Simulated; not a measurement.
# P4Si2Mg2, a composed functional: a self-consistent calculation at fixed positions

Program: an electronic-structure code (development build), plane waves with its own PAW datasets. The cell matches entry 1568223 of the Crystallography Open Database, at 1.028 times its volume per atom.

## Input

Lengths are in Å, energies in eV and positions fractional. Keys for the starting density, mixing and convergence are left out.

```yaml
crystal:
  lattice:
    - [0.0, 5.769039, 0.0]
    - [5.769039, 0.0, 0.0]
    - [2.88452, 2.88452, -5.084095]
  atoms:
    - { symbol: P, position: [0.6679, 0.125, 0.25] }
    - { symbol: P, position: [0.875, 0.9179, 0.75] }
    - { symbol: P, position: [0.0821, 0.625, 0.25] }
    - { symbol: P, position: [0.375, 0.3321, 0.75] }
    - { symbol: Si, position: [0.0, 0.0, 0.0] }
    - { symbol: Si, position: [0.75, 0.25, 0.5] }
    - { symbol: Mg, position: [0.25, 0.75, 0.5] }
    - { symbol: Mg, position: [0.5, 0.5, 0.0] }
kpoints:
  mp_grid: { grid: [4, 4, 4], shift: [0.0, 0.0, 0.0] }
magnetization:
  spin_polarized: false
scf:
  occupations: { method: gaussian, width: 0.1636 }
  lower_state_search: "off"
hamiltonian:
  pseudopotentials: { kind: paw }
  xc: { exchange: r2scan, correlation: pbesol }
basis:
  ecutwfc: 500
```

## Result

- Free energy: -8191.1842 eV per cell, -1023.8980 eV per atom (its zero depends on the PAW datasets)
- Energy extrapolated to zero smearing: -8191.1842 eV per cell
- Valence electrons: 48
- k-points at the start of the run: 13
- Spin: not polarised

Electrons near each atom are the smooth valence density's integral over a sphere (radii in Å: P 1.39, Si 1.40, Mg 1.40). The spheres may overlap, only waves up to 11 Å⁻¹ are summed, and the values aren't ionic charges.

| Atom | Electrons |
|---|---|
| P 1 | 4.78 |
| P 2 | 4.78 |
| P 3 | 4.78 |
| P 4 | 4.78 |
| Si 5 | 3.65 |
| Si 6 | 3.65 |
| Mg 7 | 9.00 |
| Mg 8 | 9.00 |

Long-wave Fourier components of the smooth valence density, as its integral over the cell times exp(-iG·r), in electrons:

| h k l | d, Å | Re | Im |
|---|---|---|---|
| 0 1 0 | 5.018 | -4.73 | 4.73 |
| 0 1 1 | 5.018 | -4.73 | -4.73 |
| 1 0 0 | 5.018 | -4.73 | -4.73 |
| 1 0 1 | 5.018 | -4.73 | 4.73 |
| 1 1 0 | 3.182 | 16.9 | 8.17 |
| 1 1 2 | 3.182 | 16.9 | -8.17 |
| 1 -1 1 | 3.182 | 16.9 | 8.17 |
| 1 -1 -1 | 3.182 | 16.9 | -8.17 |
| 0 1 -1 | 2.922 | -6.84 | -6.84 |
| 1 0 -1 | 2.922 | -6.84 | 6.84 |
| 0 1 2 | 2.922 | -6.84 | 6.84 |
| 1 0 2 | 2.922 | -6.84 | -6.84 |
| 0 2 1 | 2.885 | 9.43 | 0.00 |
| 2 0 1 | 2.885 | 9.43 | 0.00 |

This state isn't known to be the ground state.
